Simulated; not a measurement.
# Zr6In2, a composed functional: a self-consistent calculation at fixed positions

Program: an electronic-structure code (development build), plane waves with its own PAW datasets. The cell is strained, with displaced atoms. It was generated, and needn't be a real material.

## Input

Lengths are in Å, energies in eV and positions fractional. Keys for the starting density, mixing and convergence are left out.

```yaml
crystal:
  lattice:
    - [8.938918, 0.006887, 0.035945]
    - [0.003443, 4.456833, 0.053563]
    - [0.017973, 0.053563, 4.424102]
  atoms:
    - { symbol: Zr, position: [0.014131, 0.504442, 0.470538] }
    - { symbol: Zr, position: [0.499089, 0.5335, 0.503604] }
    - { symbol: Zr, position: [0.253903, 0.039953, 0.507035] }
    - { symbol: Zr, position: [0.747233, 0.963797, 0.497514] }
    - { symbol: Zr, position: [0.249397, 0.501293, 0.982054] }
    - { symbol: Zr, position: [0.746472, 0.485487, 0.995083] }
    - { symbol: In, position: [0.012629, 0.002411, 0.976343] }
    - { symbol: In, position: [0.486637, 0.983207, 0.968625] }
kpoints:
  mp_grid: { grid: [2, 4, 4], shift: [0.0, 0.0, 0.5] }
magnetization:
  spin_polarized: false
scf:
  occupations: { method: fermi_dirac, width: 0.0646 }
  lower_state_search: "off"
hamiltonian:
  pseudopotentials: { kind: paw }
  xc:
    exchange: { pbe: { weight: 1.0, kappa: 0.508, mu: 0.2689 } }
    correlation: pbe
basis:
  ecutwfc: 420
```

## Result

- Free energy: -36474.8793 eV per cell, -4559.3599 eV per atom (its zero depends on the PAW datasets)
- Energy extrapolated to zero smearing: -36474.8313 eV per cell
- Valence electrons: 98
- k-points at the start of the run: 16
- Spin: not polarised

Electrons near each atom are the smooth valence density's integral over a sphere (radii in Å: Zr 1.40, In 1.40). The spheres may overlap, only waves up to 11 Å⁻¹ are summed, and the values aren't ionic charges.

| Atom | Electrons |
|---|---|
| Zr 1 | 10.11 |
| Zr 2 | 10.15 |
| Zr 3 | 10.18 |
| Zr 4 | 10.08 |
| Zr 5 | 10.18 |
| Zr 6 | 10.06 |
| In 7 | 11.70 |
| In 8 | 11.74 |

Long-wave Fourier components of the smooth valence density, as its integral over the cell times exp(-iG·r), in electrons:

| h k l | d, Å | Re | Im |
|---|---|---|---|
| 1 0 0 | 8.939 | -0.70 | -3.02 |
| 2 0 0 | 4.469 | 2.50 | -1.66 |
| 0 1 0 | 4.456 | 2.56 | 2.04 |
| 0 0 1 | 4.423 | 2.64 | 3.53 |
| 1 1 0 | 3.990 | -3.12 | -3.23 |
| 1 -1 0 | 3.986 | 2.61 | 1.84 |
| 1 0 1 | 3.977 | 1.70 | -2.82 |
| 1 0 -1 | 3.952 | -0.81 | 1.34 |
| 0 1 1 | 3.178 | 3.30 | 1.85 |
| 2 1 0 | 3.158 | 3.71 | 4.38 |
| 2 0 1 | 3.156 | 2.94 | 1.29 |
| 2 -1 0 | 3.153 | 3.79 | -1.32 |
| 2 0 -1 | 3.131 | 3.51 | 0.05 |
| 0 1 -1 | 3.102 | 3.38 | -4.10 |

This state isn't known to be the ground state.
